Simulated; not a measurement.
# Rh6Mo2, a composed functional: a self-consistent calculation at fixed positions

Program: an electronic-structure code (development build), plane waves with its own PAW datasets. The cell is a known structure type with other elements put in, at an estimated volume. It was generated, and needn't be a real material.

## Input

Lengths are in Å, energies in eV and positions fractional. Keys for the starting density, mixing and convergence are left out.

```yaml
crystal:
  lattice:
    - [2.711953, 4.697239, 0.0]
    - [-2.711953, 4.697239, 0.0]
    - [0.0, 0.0, 4.334577]
  atoms:
    - { symbol: Rh, position: [0.833, 0.833, 0.25] }
    - { symbol: Rh, position: [0.167, 0.666, 0.75] }
    - { symbol: Rh, position: [0.334, 0.833, 0.25] }
    - { symbol: Rh, position: [0.167, 0.167, 0.75] }
    - { symbol: Rh, position: [0.833, 0.334, 0.25] }
    - { symbol: Rh, position: [0.666, 0.167, 0.75] }
    - { symbol: Mo, position: [0.3333, 0.3334, 0.25] }
    - { symbol: Mo, position: [0.6666, 0.6667, 0.75] }
kpoints:
  mp_grid: { grid: [2, 2, 3], shift: [0, 0, 0] }
magnetization:
  spin_polarized: false
scf:
  occupations: { method: methfessel_paxton, width: 0.0168 }
hamiltonian:
  pseudopotentials: { kind: paw }
  xc: { exchange: pbe, correlation: pbe, exx: { coeff: 0.076 } }
basis:
  ecutwfc: 420
```

## Result

The hybrid ran on the mesh above. Its free energy and density were then corrected to a 4×4×4 mesh, by adding the change that a PBE run showed between the two meshes.

- Free energy: -48334.6272 eV per cell, -6041.8284 eV per atom (its zero depends on the PAW datasets)
- Valence electrons: 130
- k-points at the start of the run: 6
- Spin: not polarised

Electrons near each atom are the smooth valence density's integral over a sphere (radii in Å: Rh 1.40, Mo 1.40). The spheres may overlap, only waves up to 11 Å⁻¹ are summed, and the values aren't ionic charges.

| Atom | Electrons |
|---|---|
| Rh 1 | 16.58 |
| Rh 2 | 16.58 |
| Rh 3 | 16.58 |
| Rh 4 | 16.58 |
| Rh 5 | 16.58 |
| Rh 6 | 16.58 |
| Mo 7 | 12.79 |
| Mo 8 | 12.79 |

Long-wave Fourier components of the smooth valence density, as its integral over the cell times exp(-iG·r), in electrons:

| h k l | d, Å | Re | Im |
|---|---|---|---|
| 0 1 0 | 4.697 | 2.97 | 0.00 |
| 1 0 0 | 4.697 | 2.97 | 0.00 |
| 1 1 0 | 4.697 | 2.97 | 0.00 |
| 0 1 1 | 3.186 | 5.47 | 0.00 |
| 0 1 -1 | 3.186 | -5.47 | 0.00 |
| 1 0 1 | 3.186 | 5.47 | 0.00 |
| 1 0 -1 | 3.186 | -5.47 | 0.00 |
| 1 1 1 | 3.186 | -5.46 | 0.00 |
| 1 1 -1 | 3.186 | 5.46 | 0.00 |
| 1 -1 0 | 2.712 | -5.84 | 0.01 |
| 1 2 0 | 2.712 | -5.83 | 0.00 |
| 2 1 0 | 2.712 | -5.83 | 0.00 |
| 0 2 0 | 2.349 | -30.5 | 0.00 |
| 2 0 0 | 2.349 | -30.5 | 0.00 |

This state isn't known to be the ground state.
